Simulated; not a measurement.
# Rb2Fe2Br6, r2SCAN: a self-consistent calculation at fixed positions

Program: an electronic-structure code (development build), plane waves with its own PAW datasets. The cell is a slab in vacuum. It was generated, and needn't be a real material.

## Input

Lengths are in Å, energies in eV and positions fractional. Keys for the starting density, mixing and convergence are left out.

```yaml
crystal:
  lattice:
    - [5.277613, 0.0, 0.0]
    - [0.042847, 5.095393, 0.0]
    - [0.0, 0.0, 25.17806816]
  atoms:
    - { symbol: Rb, position: [0.993671, 0.010052, 0.3375954] }
    - { symbol: Rb, position: [0.996603, 0.995961, 0.5483901] }
    - { symbol: Fe, position: [0.439937, 0.511967, 0.44273479] }
    - { symbol: Fe, position: [0.520558, 0.508963, 0.6624046] }
    - { symbol: Br, position: [0.518426, 0.964869, 0.44946393] }
    - { symbol: Br, position: [0.495138, 0.025167, 0.66230567] }
    - { symbol: Br, position: [0.457455, 0.492839, 0.34314847] }
    - { symbol: Br, position: [0.493246, 0.540991, 0.55482338] }
    - { symbol: Br, position: [0.991714, 0.492848, 0.44881395] }
    - { symbol: Br, position: [0.972339, 0.48989, 0.65697543] }
kpoints:
  mp_grid: { grid: [4, 4, 1], shift: [0.0, 0.5, 0.0] }
magnetization:
  spin_polarized: false
scf:
  occupations: { method: fermi_dirac }
  lower_state_search: "off"
hamiltonian:
  pseudopotentials: { kind: paw }
  xc: r2scan
efield:
  axis: 3
  dipole_correction: true
basis:
  ecutwfc: 500
```

## Result

- Free energy: -32291.3127 eV per cell, -3229.1313 eV per atom (its zero depends on the PAW datasets)
- Energy extrapolated to zero smearing: -32291.2778 eV per cell
- Valence electrons: 92
- k-points at the start of the run: 8
- Spin: not polarised

Electrons near each atom are the smooth valence density's integral over a sphere (radii in Å: Rb 1.40, Fe 1.40, Br 1.40). The spheres may overlap, only waves up to 11 Å⁻¹ are summed, and the values aren't ionic charges.

| Atom | Electrons |
|---|---|
| Rb 1 | 7.44 |
| Rb 2 | 7.44 |
| Fe 3 | 15.31 |
| Fe 4 | 15.09 |
| Br 5 | 6.17 |
| Br 6 | 6.11 |
| Br 7 | 6.11 |
| Br 8 | 6.08 |
| Br 9 | 6.16 |
| Br 10 | 6.12 |

Long-wave Fourier components of the smooth valence density, as the integral over the cell of the density times exp(-iG·r), in electrons:

| h k l | d, Å | Re | Im |
|---|---|---|---|
| 0 0 1 | 25.178 | -67.3 | 7.00 |
| 0 0 2 | 12.589 | 15.5 | -3.09 |
| 0 0 3 | 8.393 | 19.2 | -11.0 |
| 0 0 4 | 6.295 | -15.6 | 23.5 |
| 1 0 0 | 5.277 | -24.0 | -2.98 |
| 1 0 1 | 5.165 | 12.5 | -4.91 |
| 1 0 -1 | 5.165 | 21.8 | 11.6 |
| 0 1 0 | 5.095 | -25.0 | 2.43 |
| 0 0 5 | 5.036 | -7.95 | -23.6 |
| 0 1 1 | 4.994 | 18.3 | -10.1 |
| 0 1 -1 | 4.994 | 18.4 | 4.75 |
| 1 0 2 | 4.867 | 3.35 | 0.42 |
| 1 0 -2 | 4.867 | -8.86 | -8.13 |
| 0 1 2 | 4.723 | -3.96 | 6.57 |

This state isn't known to be the ground state. Spin polarisation was switched off, and a magnetic state may lie much lower.
